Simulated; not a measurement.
# La2Ni2O6, r2SCAN: a self-consistent calculation at fixed positions

Program: an electronic-structure code (development build), plane waves with its own PAW datasets. The cell is disordered. It was generated, and needn't be a real material.

## Input

Lengths are in Å, energies in eV and positions fractional. Keys for the starting density, mixing and convergence are left out.

```yaml
crystal:
  lattice:
    - [4.715518, 1.168908, 0.40419]
    - [-0.881087, 5.788386, -0.833488]
    - [0.392459, 0.887877, 4.454365]
  atoms:
    - { symbol: La, position: [0.757932, 0.712109, 0.587141] }
    - { symbol: La, position: [0.540558, 0.236418, 0.365813] }
    - { symbol: Ni, position: [0.182495, 0.746872, 0.934198] }
    - { symbol: Ni, position: [0.005637, 0.277182, 0.780211] }
    - { symbol: O, position: [0.816817, 0.997822, 0.951409] }
    - { symbol: O, position: [0.32708, 0.633952, 0.299085] }
    - { symbol: O, position: [0.141684, 0.983518, 0.401649] }
    - { symbol: O, position: [0.406427, 0.443634, 0.914556] }
    - { symbol: O, position: [0.555274, 0.824903, 0.128086] }
    - { symbol: O, position: [0.989085, 0.46512, 0.149829] }
kpoints:
  mp_grid: { grid: [4, 3, 4], shift: [0.5, 0.5, 0.5] }
magnetization:
  spin_polarized: false
scf:
  occupations: { method: fermi_dirac }
  lower_state_search: "off"
hamiltonian:
  pseudopotentials: { kind: paw }
  xc: r2scan
basis:
  ecutwfc: 500
```

## Result

- Free energy: -27625.2163 eV per cell, -2762.5216 eV per atom (its zero depends on the PAW datasets)
- Energy extrapolated to zero smearing: -27625.0639 eV per cell
- Valence electrons: 94
- k-points at the start of the run: 24
- Spin: not polarised

Electrons near each atom are the smooth valence density's integral over a sphere (radii in Å: La 1.40, Ni 1.38, O 0.95). The spheres may overlap, only waves up to 11 Å⁻¹ are summed, and the values aren't ionic charges.

| Atom | Electrons |
|---|---|
| La 1 | 8.24 |
| La 2 | 8.17 |
| Ni 3 | 17.57 |
| Ni 4 | 17.46 |
| O 5 | 5.64 |
| O 6 | 5.56 |
| O 7 | 5.50 |
| O 8 | 5.57 |
| O 9 | 5.56 |
| O 10 | 5.59 |

Long-wave Fourier components of the smooth valence density, as the integral over the cell of the density times exp(-iG·r), in electrons:

| h k l | d, Å | Re | Im |
|---|---|---|---|
| 0 1 0 | 5.894 | -5.13 | 6.59 |
| 1 0 0 | 4.753 | 15.1 | -11.1 |
| 0 0 1 | 4.455 | 17.6 | 8.19 |
| 1 1 0 | 3.837 | 10.8 | -2.35 |
| 1 0 1 | 3.653 | 6.91 | 9.04 |
| 0 1 1 | 3.596 | 4.93 | 7.19 |
| 1 -1 0 | 3.576 | -9.53 | 13.7 |
| 0 1 -1 | 3.514 | -12.2 | 11.0 |
| 1 1 1 | 3.215 | 16.6 | 8.74 |
| 1 -1 1 | 3.005 | -22.8 | 14.1 |
| 1 0 -1 | 2.957 | 6.77 | -24.9 |
| 0 2 0 | 2.947 | -20.3 | 6.48 |
| 1 1 -1 | 2.674 | 1.79 | 5.15 |
| 1 -1 -1 | 2.613 | -3.12 | 7.29 |

This state isn't known to be the ground state. Spin polarisation was switched off, and a magnetic state may lie much lower.
